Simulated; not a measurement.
# Ag3Li6Pb3, PBE: a self-consistent calculation at fixed positions

Program: an electronic-structure code (development build), plane waves with its own PAW datasets. The cell is a slab in vacuum. It was generated, and needn't be a real material.

## Input

Lengths are in Å, energies in eV and positions fractional. Keys for the starting density, mixing and convergence are left out.

```yaml
crystal:
  lattice:
    - [4.612937, 0.0, 0.0]
    - [-2.423599, 10.172774, 0.0]
    - [0.0, 0.0, 14.317425]
  atoms:
    - { symbol: Ag, position: [0.452657, 0.795382, 0.009454] }
    - { symbol: Ag, position: [0.137429, 0.163206, 0.117188] }
    - { symbol: Ag, position: [0.815998, 0.529137, 0.226996] }
    - { symbol: Li, position: [0.298212, 0.478995, 0.073698] }
    - { symbol: Li, position: [0.976184, 0.835556, 0.178312] }
    - { symbol: Li, position: [0.622283, 0.197769, 0.281711] }
    - { symbol: Pb, position: [0.726445, 0.325606, 0.092875] }
    - { symbol: Pb, position: [0.376057, 0.685641, 0.203999] }
    - { symbol: Pb, position: [0.056927, 0.039094, 0.304082] }
    - { symbol: Li, position: [0.876587, 0.636178, 0.036985] }
    - { symbol: Li, position: [0.533612, 0.990437, 0.149096] }
    - { symbol: Li, position: [0.222543, 0.365687, 0.247764] }
kpoints:
  mp_grid: { grid: [4, 2, 1], shift: [0.5, 0.0, 0.0] }
magnetization:
  spin_polarized: false
scf:
  occupations: { method: fermi_dirac }
  lower_state_search: "off"
hamiltonian:
  pseudopotentials: { kind: paw }
  xc: pbe
basis:
  ecutwfc: 420
```

## Result

- Free energy: -59717.3657 eV per cell, -4976.4471 eV per atom (its zero depends on the PAW datasets)
- Energy extrapolated to zero smearing: -59717.2492 eV per cell
- Valence electrons: 117
- k-points at the start of the run: 4
- Spin: not polarised

Electrons near each atom are the smooth valence density's integral over a sphere (radii in Å: Ag 1.40, Li 1.40, Pb 1.40). The spheres may overlap, only waves up to 11 Å⁻¹ are summed, and the values aren't ionic charges.

| Atom | Electrons |
|---|---|
| Ag 1 | 17.92 |
| Ag 2 | 18.02 |
| Ag 3 | 18.07 |
| Li 4 | 2.66 |
| Li 5 | 2.69 |
| Li 6 | 2.58 |
| Pb 7 | 12.10 |
| Pb 8 | 12.09 |
| Pb 9 | 12.01 |
| Li 10 | 2.50 |
| Li 11 | 2.55 |
| Li 12 | 2.57 |

Long-wave Fourier components of the smooth valence density, as the integral over the cell of the density times exp(-iG·r), in electrons:

| h k l | d, Å | Re | Im |
|---|---|---|---|
| 0 0 1 | 14.317 | 53.5 | -77.9 |
| 0 1 0 | 10.173 | -3.05 | 1.98 |
| 0 1 1 | 8.293 | -9.07 | 10.7 |
| 0 1 -1 | 8.293 | 2.79 | -2.01 |
| 0 0 2 | 7.159 | -16.4 | -42.0 |
| 0 1 2 | 5.854 | 0.69 | 14.7 |
| 0 1 -2 | 5.854 | 21.1 | -4.67 |
| 0 2 0 | 5.086 | -9.32 | -14.1 |
| 0 2 1 | 4.793 | -43.6 | -3.42 |
| 0 2 -1 | 4.793 | -4.98 | 10.9 |
| 0 0 3 | 4.772 | -2.86 | 1.03 |
| 1 -1 0 | 4.510 | 1.08 | 2.16 |
| 1 0 0 | 4.487 | 2.05 | -3.23 |
| 0 1 3 | 4.321 | -6.18 | -0.10 |

This state isn't known to be the ground state.
